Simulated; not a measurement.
# Se3Li6, a composed functional: a self-consistent calculation at fixed positions

Program: an electronic-structure code (development build), plane waves with its own PAW datasets. The cell is a slab in vacuum. It was generated, and needn't be a real material.

## Input

Lengths are in Å, energies in eV and positions fractional. Keys for the starting density, mixing and convergence are left out.

```yaml
crystal:
  lattice:
    - [4.274158, 0.0, 0.0]
    - [-0.026156, 4.329081, 0.0]
    - [0.0, 0.0, 24.79421182]
  atoms:
    - { symbol: Se, position: [0.133312, 0.873148, 0.34282195] }
    - { symbol: Se, position: [0.606709, 0.359955, 0.46946784] }
    - { symbol: Se, position: [0.118472, 0.890584, 0.60190014] }
    - { symbol: Li, position: [0.629539, 0.866641, 0.40568189] }
    - { symbol: Li, position: [0.102775, 0.365674, 0.5367245] }
    - { symbol: Li, position: [0.584906, 0.857077, 0.6528814] }
    - { symbol: Li, position: [0.127153, 0.365488, 0.40706384] }
    - { symbol: Li, position: [0.599756, 0.886565, 0.52313688] }
    - { symbol: Li, position: [0.088983, 0.376162, 0.65717805] }
kpoints:
  mp_grid: { grid: [4, 4, 1], shift: [0.5, 0.5, 0.0] }
magnetization:
  spin_polarized: false
scf:
  occupations: { method: fermi_dirac }
  lower_state_search: "off"
hamiltonian:
  pseudopotentials: { kind: paw }
  xc: { exchange: { pbe: 0.48, rpbe: 0.52 }, correlation: lda }
efield:
  axis: 3
  dipole_correction: true
basis:
  ecutwfc: 420
```

## Result

- Free energy: -17786.1691 eV per cell, -1976.2410 eV per atom (its zero depends on the PAW datasets)
- Energy extrapolated to zero smearing: -17786.0552 eV per cell
- Valence electrons: 66
- k-points at the start of the run: 8
- Spin: not polarised

Electrons near each atom are the smooth valence density's integral over a sphere (radii in Å: Se 1.40, Li 1.40). The spheres may overlap, only waves up to 11 Å⁻¹ are summed, and the values aren't ionic charges.

| Atom | Electrons |
|---|---|
| Se 1 | 14.84 |
| Se 2 | 15.17 |
| Se 3 | 15.16 |
| Li 4 | 2.66 |
| Li 5 | 2.60 |
| Li 6 | 2.67 |
| Li 7 | 2.65 |
| Li 8 | 2.66 |
| Li 9 | 2.57 |

Long-wave Fourier components of the smooth valence density, as its integral over the cell times exp(-iG·r), in electrons:

| h k l | d, Å | Re | Im |
|---|---|---|---|
| 0 0 1 | 24.794 | -51.1 | -4.16 |
| 0 0 2 | 12.397 | 18.1 | 3.16 |
| 0 0 3 | 8.265 | 9.12 | 2.08 |
| 0 0 4 | 6.199 | -15.2 | -4.80 |
| 0 0 5 | 4.959 | 4.01 | -0.63 |
| 0 1 0 | 4.329 | 11.0 | 7.56 |
| 1 0 0 | 4.274 | 8.08 | -10.5 |
| 0 1 1 | 4.265 | -4.20 | -2.06 |
| 0 1 -1 | 4.265 | -6.07 | -1.58 |
| 1 0 1 | 4.212 | -3.39 | 5.05 |
| 1 0 -1 | 4.212 | -1.32 | 3.92 |
| 0 0 6 | 4.132 | 9.07 | 12.2 |
| 0 1 2 | 4.087 | -4.91 | -14.7 |
| 0 1 -2 | 4.087 | -10.9 | -6.59 |

This state isn't known to be the ground state.
